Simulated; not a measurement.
# Mn2, a composed functional: a self-consistent calculation at fixed positions

Program: an electronic-structure code (development build), plane waves with its own PAW datasets. The cell is a known structure type with other elements put in, at an estimated volume. It was generated, and needn't be a real material.

## Input

Lengths are in Å, energies in eV and positions fractional. Keys for the starting density, mixing and convergence are left out.

```yaml
crystal:
  lattice:
    - [1.536105, 2.660609, 0.0]
    - [-1.536105, 2.660609, 0.0]
    - [0.0, 0.0, 4.990818]
  atoms:
    - { symbol: Mn, position: [0.33333, 0.33334, 0.25], spin: 4.5 }
    - { symbol: Mn, position: [0.66666, 0.66667, 0.75], spin: 4.5 }
kpoints:
  mp_grid: { grid: [4, 4, 2], shift: [0, 0, 0] }
magnetization:
  spin_polarized: true
scf:
  occupations: { method: fermi_dirac, width: 0.0386 }
  lower_state_search: full
hamiltonian:
  pseudopotentials: { kind: paw }
  xc: { exchange: pbesol, correlation: pbesol, exx: { coeff: 0.323 } }
basis:
  ecutwfc: 420
```

## Result

- Free energy: -7757.8002 eV per cell, -3878.9001 eV per atom (its zero depends on the PAW datasets)
- Energy extrapolated to zero smearing: -7757.8002 eV per cell
- Valence electrons: 30
- Spin: collinear
- Total spin moment of the cell: about 0.1 μB

Electrons near each atom are the smooth valence density's integral over a sphere (radii in Å: Mn 1.40). The spheres may overlap, only waves up to 11 Å⁻¹ are summed, and the values aren't ionic charges. The spin moments are the program's own, from other spheres that don't overlap.

| Atom | Electrons | Spin moment, μB |
|---|---|---|
| Mn 1 | 13.84 | -4.63 |
| Mn 2 | 13.82 | 4.72 |

Long-wave Fourier components of the smooth valence density, as its integral over the cell times exp(-iG·r), in electrons:

| h k l | d, Å | Re | Im |
|---|---|---|---|
| 0 1 0 | 2.661 | -9.55 | 0.00 |
| 1 0 0 | 2.661 | -9.55 | 0.00 |
| 1 1 0 | 2.661 | -9.55 | 0.00 |
| 0 0 2 | 2.495 | -18.0 | 0.00 |
| 0 1 1 | 2.348 | -15.0 | 0.00 |
| 0 1 -1 | 2.348 | 15.0 | 0.00 |
| 1 0 1 | 2.348 | -15.0 | 0.00 |
| 1 0 -1 | 2.348 | 15.0 | 0.00 |
| 1 1 1 | 2.348 | 15.0 | 0.00 |
| 1 1 -1 | 2.348 | -15.0 | 0.00 |
| 0 1 2 | 1.820 | 6.87 | 0.00 |
| 0 1 -2 | 1.820 | 6.87 | 0.00 |
| 1 0 2 | 1.820 | 6.88 | 0.00 |
| 1 0 -2 | 1.820 | 6.88 | 0.00 |

This state isn't known to be the ground state.
